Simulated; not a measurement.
# LaIn3Zr, PBEsol with spin-orbit coupling: a self-consistent calculation at fixed positions

Program: an electronic-structure code (development build), plane waves with its own PAW datasets. The cell is a known structure type with other elements put in, at an estimated volume, with no exact symmetry. It was generated, and needn't be a real material.

## Input

Lengths are in Å, energies in eV and positions fractional. Keys for the starting density, mixing and convergence are left out.

```yaml
crystal:
  lattice:
    - [-0.10837093, 4.67964883, 0.05228425]
    - [4.70610273, -0.10837093, 0.04555417]
    - [2.23752597, 2.21523683, -6.40254375]
  atoms:
    - { symbol: La, position: [0.961111, 0.014196, 0.027231] }
    - { symbol: In, position: [0.6385, 0.606654, 0.778277] }
    - { symbol: In, position: [0.416823, 0.407616, 0.190493] }
    - { symbol: In, position: [0.750013, 0.250443, 0.514442] }
    - { symbol: Zr, position: [0.216007, 0.781212, 0.491818] }
kpoints:
  mp_grid: { grid: [4, 4, 3], shift: [0.5, 0.0, 0.0] }
magnetization:
  noncollinear: true
  spin_orbit: true
scf:
  occupations: { method: fermi_dirac }
hamiltonian:
  pseudopotentials: { kind: paw_fr }
  xc: pbesol
basis:
  ecutwfc: 420
```

## Result

- Free energy: -26878.9495 eV per cell, -5375.7899 eV per atom (its zero depends on the PAW datasets)
- Energy extrapolated to zero smearing: -26878.8949 eV per cell
- Valence electrons: 62
- k-points at the start of the run: 24
- Spin: spinor wavefunctions, with every site's spin moment under 0.01 μB

Electrons near each atom are the smooth valence density's integral over a sphere (radii in Å: La 1.40, In 1.40, Zr 1.40). The spheres may overlap, only waves up to 11 Å⁻¹ are summed, and the values aren't ionic charges.

| Atom | Electrons |
|---|---|
| La 1 | 8.11 |
| In 2 | 11.67 |
| In 3 | 11.63 |
| In 4 | 11.48 |
| Zr 5 | 9.88 |

Long-wave Fourier components of the smooth valence density, as its integral over the cell times exp(-iG·r), in electrons:

| h k l | d, Å | Re | Im |
|---|---|---|---|
| 0 0 1 | 6.449 | -6.79 | -0.35 |
| 0 1 0 | 4.446 | -7.91 | -1.50 |
| 1 0 0 | 4.428 | -6.83 | 5.88 |
| 0 1 1 | 4.389 | -9.46 | -0.97 |
| 1 0 1 | 4.364 | -12.9 | -0.02 |
| 1 -1 0 | 3.395 | 6.57 | -3.29 |
| 1 1 1 | 3.241 | 6.06 | -1.72 |
| 0 0 2 | 3.225 | 4.80 | -4.99 |
| 0 1 -1 | 3.205 | 7.54 | 1.60 |
| 1 0 -1 | 3.201 | 9.97 | -1.90 |
| 0 1 2 | 3.142 | 8.93 | -2.60 |
| 1 0 2 | 3.129 | 12.5 | 1.71 |
| 1 -1 -1 | 3.007 | 19.4 | 3.98 |
| 1 -1 1 | 3.002 | 21.8 | 2.45 |

This state isn't known to be the ground state.
